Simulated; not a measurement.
# Ga2B2Br6, r2SCAN0: a self-consistent calculation at fixed positions

Program: an electronic-structure code (development build), plane waves with its own PAW datasets. The cell is a known structure type with other elements put in, at an estimated volume. It was generated, and needn't be a real material.

## Input

Lengths are in Å, energies in eV and positions fractional. Keys for the starting density, mixing and convergence are left out.

```yaml
crystal:
  lattice:
    - [3.164282, 5.480689, 0.0]
    - [-3.164282, 5.480689, 0.0]
    - [0.0, -3.653792, 6.553054]
  atoms:
    - { symbol: Ga, position: [0.0, 0.0, 0.0] }
    - { symbol: Ga, position: [0.5, 0.5, 0.5] }
    - { symbol: B, position: [0.25, 0.25, 0.75] }
    - { symbol: B, position: [0.75, 0.75, 0.25] }
    - { symbol: Br, position: [0.55172, 0.94828, 0.75] }
    - { symbol: Br, position: [0.25, 0.55172, 0.75] }
    - { symbol: Br, position: [0.94828, 0.25, 0.75] }
    - { symbol: Br, position: [0.44828, 0.05172, 0.25] }
    - { symbol: Br, position: [0.75, 0.44828, 0.25] }
    - { symbol: Br, position: [0.05172, 0.75, 0.25] }
kpoints:
  mp_grid: { grid: [2, 2, 2], shift: [0, 0, 0] }
magnetization:
  spin_polarized: false
scf:
  occupations: { method: fermi_dirac }
hamiltonian:
  pseudopotentials: { kind: paw }
  xc: r2scan0
basis:
  ecutwfc: 500
```

## Result

The hybrid ran on the mesh above. Its free energy and density were then corrected to a 4×4×3 mesh, by adding the change that an r2SCAN run showed between the two meshes.

- Free energy: -24642.6128 eV per cell, -2464.2613 eV per atom (its zero depends on the PAW datasets)
- Valence electrons: 74
- k-points at the start of the run: 4
- Spin: not polarised

Electrons near each atom are the smooth valence density's integral over a sphere (radii in Å: Ga 1.40, B 1.15, Br 1.40). The spheres may overlap, only waves up to 11 Å⁻¹ are summed, and the values aren't ionic charges.

| Atom | Electrons |
|---|---|
| Ga 1 | 11.82 |
| Ga 2 | 11.82 |
| B 3 | 3.21 |
| B 4 | 3.21 |
| Br 5 | 6.30 |
| Br 6 | 6.30 |
| Br 7 | 6.30 |
| Br 8 | 6.30 |
| Br 9 | 6.30 |
| Br 10 | 6.30 |

Long-wave Fourier components of the smooth valence density, as its integral over the cell times exp(-iG·r), in electrons:

| h k l | d, Å | Re | Im |
|---|---|---|---|
| 1 1 0 | 4.787 | 14.0 | 0.00 |
| 0 1 -1 | 4.787 | 14.0 | 0.00 |
| 1 0 -1 | 4.787 | 14.0 | 0.00 |
| 0 1 1 | 3.659 | 26.0 | 0.00 |
| 1 0 1 | 3.659 | 26.0 | 0.00 |
| 1 1 -2 | 3.659 | 26.0 | 0.00 |
| 0 0 2 | 3.276 | -2.99 | 0.00 |
| 1 2 -1 | 3.164 | 12.7 | 0.00 |
| 2 1 -1 | 3.164 | 12.7 | 0.00 |
| 1 -1 0 | 3.164 | 12.7 | 0.00 |
| 1 2 0 | 2.849 | -12.9 | 0.00 |
| 1 -1 1 | 2.849 | -12.9 | 0.00 |
| 1 -1 -1 | 2.849 | 12.9 | 0.00 |
| 2 1 0 | 2.849 | 12.9 | 0.00 |

This state isn't known to be the ground state.
